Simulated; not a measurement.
# O4Yb2H3, PBE: a self-consistent calculation at fixed positions

Program: an electronic-structure code (development build), plane waves with its own PAW datasets. The cell is a crystal's, with a point defect. It was generated, and needn't be a real material.

## Input

Lengths are in Å, energies in eV and positions fractional. Keys for the starting density, mixing and convergence are left out.

```yaml
crystal:
  lattice:
    - [5.975282, 0.018743, -0.051768]
    - [0.011431, 3.751754, -0.016826]
    - [-1.472153, -0.023448, 4.042091]
  atoms:
    - { symbol: O, position: [0.555368, 0.754599, 0.733922] }
    - { symbol: O, position: [0.434038, 0.289167, 0.253581] }
    - { symbol: Yb, position: [0.198421, 0.77038, 0.324907] }
    - { symbol: Yb, position: [0.790659, 0.230649, 0.652706] }
    - { symbol: O, position: [0.050968, 0.757483, 0.779674] }
    - { symbol: O, position: [0.942651, 0.255925, 0.20916] }
    - { symbol: H, position: [0.587035, 0.737608, 0.995841] }
    - { symbol: H, position: [0.416975, 0.27688, 0.987164] }
    - { symbol: H, position: [0.462534, 0.996291, 0.952956] }
kpoints:
  mp_grid: { grid: [3, 5, 5], shift: [0.0, 0.5, 0.5] }
magnetization:
  spin_polarized: false
scf:
  occupations: { method: fermi_dirac }
  lower_state_search: "off"
hamiltonian:
  pseudopotentials: { kind: paw }
  xc: pbe
basis:
  ecutwfc: 420
```

## Result

- Free energy: -29911.6662 eV per cell, -3323.5185 eV per atom (its zero depends on the PAW datasets)
- Energy extrapolated to zero smearing: -29911.4613 eV per cell
- Valence electrons: 75
- k-points at the start of the run: 38
- Spin: not polarised

Electrons near each atom are the smooth valence density's integral over a sphere (radii in Å: O 0.95, Yb 1.40, H 0.66). The spheres may overlap, only waves up to 11 Å⁻¹ are summed, and the values aren't ionic charges.

| Atom | Electrons |
|---|---|
| O 1 | 5.76 |
| O 2 | 5.73 |
| Yb 3 | 22.15 |
| Yb 4 | 22.14 |
| O 5 | 5.66 |
| O 6 | 5.66 |
| H 7 | 0.84 |
| H 8 | 0.81 |
| H 9 | 0.59 |

Long-wave Fourier components of the smooth valence density, as its integral over the cell times exp(-iG·r), in electrons:

| h k l | d, Å | Re | Im |
|---|---|---|---|
| 1 0 0 | 5.597 | 10.3 | 0.09 |
| 0 0 1 | 4.029 | -15.7 | -1.06 |
| 1 0 -1 | 4.001 | 26.7 | -0.82 |
| 0 1 0 | 3.752 | 4.08 | 0.08 |
| 1 1 0 | 3.120 | 32.9 | 1.13 |
| 1 -1 0 | 3.112 | -29.5 | -0.75 |
| 1 0 1 | 2.833 | -29.9 | -3.46 |
| 2 0 -1 | 2.804 | 19.2 | -0.15 |
| 2 0 0 | 2.798 | -12.4 | -0.86 |
| 0 1 -1 | 2.758 | -11.2 | -0.22 |
| 1 1 -1 | 2.752 | -20.5 | 1.54 |
| 0 1 1 | 2.733 | 8.02 | 2.67 |
| 1 -1 -1 | 2.722 | 24.0 | -0.09 |
| 1 -1 1 | 2.266 | 3.23 | -0.55 |

This state isn't known to be the ground state.
